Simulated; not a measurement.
# F6CoNb, r2SCAN: a self-consistent calculation at fixed positions

Program: an electronic-structure code (development build), plane waves with its own PAW datasets. The cell is a known structure type with other elements put in, at an estimated volume. It was generated, and needn't be a real material.

## Input

Lengths are in Å, energies in eV and positions fractional. Keys for the starting density, mixing and convergence are left out.

```yaml
crystal:
  lattice:
    - [5.45189756, 0.0, 0.0]
    - [-2.72594929, 4.72148781, 0.0]
    - [-2.72594929, 1.57382927, 4.7181884]
  atoms:
    - { symbol: F, position: [0.3454, 0.2543, 0.2598] }
    - { symbol: F, position: [0.7457, 0.8313, 0.2598] }
    - { symbol: F, position: [0.1687, 0.6546, 0.2598] }
    - { symbol: F, position: [0.6546, 0.7457, 0.7402] }
    - { symbol: F, position: [0.2543, 0.1687, 0.7402] }
    - { symbol: F, position: [0.8313, 0.3454, 0.7402] }
    - { symbol: Co, position: [0.0, 0.0, 0.0] }
    - { symbol: Nb, position: [0.5, 0.5, 0.5] }
kpoints:
  mp_grid: { grid: [4, 4, 4], shift: [0.0, 0.0, 0.5] }
magnetization:
  spin_polarized: false
scf:
  occupations: { method: cold, width: 0.0728 }
  lower_state_search: "off"
hamiltonian:
  pseudopotentials: { kind: paw }
  xc: r2scan
basis:
  ecutwfc: 500
```

## Result

- Free energy: -14557.1603 eV per cell, -1819.6450 eV per atom (its zero depends on the PAW datasets)
- Energy extrapolated to zero smearing: -14557.1604 eV per cell
- Valence electrons: 72
- k-points at the start of the run: 12
- Spin: not polarised

Electrons near each atom are the smooth valence density's integral over a sphere (radii in Å: F 0.96, Co 1.39, Nb 1.40). The spheres may overlap, only waves up to 11 Å⁻¹ are summed, and the values aren't ionic charges.

| Atom | Electrons |
|---|---|
| F 1 | 6.75 |
| F 2 | 6.75 |
| F 3 | 6.75 |
| F 4 | 6.75 |
| F 5 | 6.75 |
| F 6 | 6.75 |
| Co 7 | 16.33 |
| Nb 8 | 11.76 |

Long-wave Fourier components of the smooth valence density, as the integral over the cell of the density times exp(-iG·r), in electrons:

| h k l | d, Å | Re | Im |
|---|---|---|---|
| 0 0 1 | 4.718 | 3.01 | 0.00 |
| 0 1 0 | 4.479 | 4.17 | 0.00 |
| 1 0 0 | 4.479 | 4.17 | 0.00 |
| 1 -1 -1 | 4.479 | 4.17 | 0.00 |
| 0 1 1 | 3.928 | 30.7 | 0.00 |
| 1 -1 0 | 3.928 | 30.7 | 0.00 |
| 1 0 -1 | 3.928 | 30.7 | 0.00 |
| 1 0 1 | 2.832 | 11.0 | 0.00 |
| 0 1 -1 | 2.832 | 11.0 | 0.00 |
| 1 -1 -2 | 2.832 | 11.0 | 0.00 |
| 1 1 0 | 2.726 | 4.87 | 0.00 |
| 1 -2 -1 | 2.726 | 4.87 | 0.00 |
| 2 -1 -1 | 2.726 | 4.87 | 0.00 |
| 0 1 2 | 2.428 | 6.17 | 0.00 |

This state isn't known to be the ground state. Spin polarisation was switched off, and a magnetic state may lie much lower.
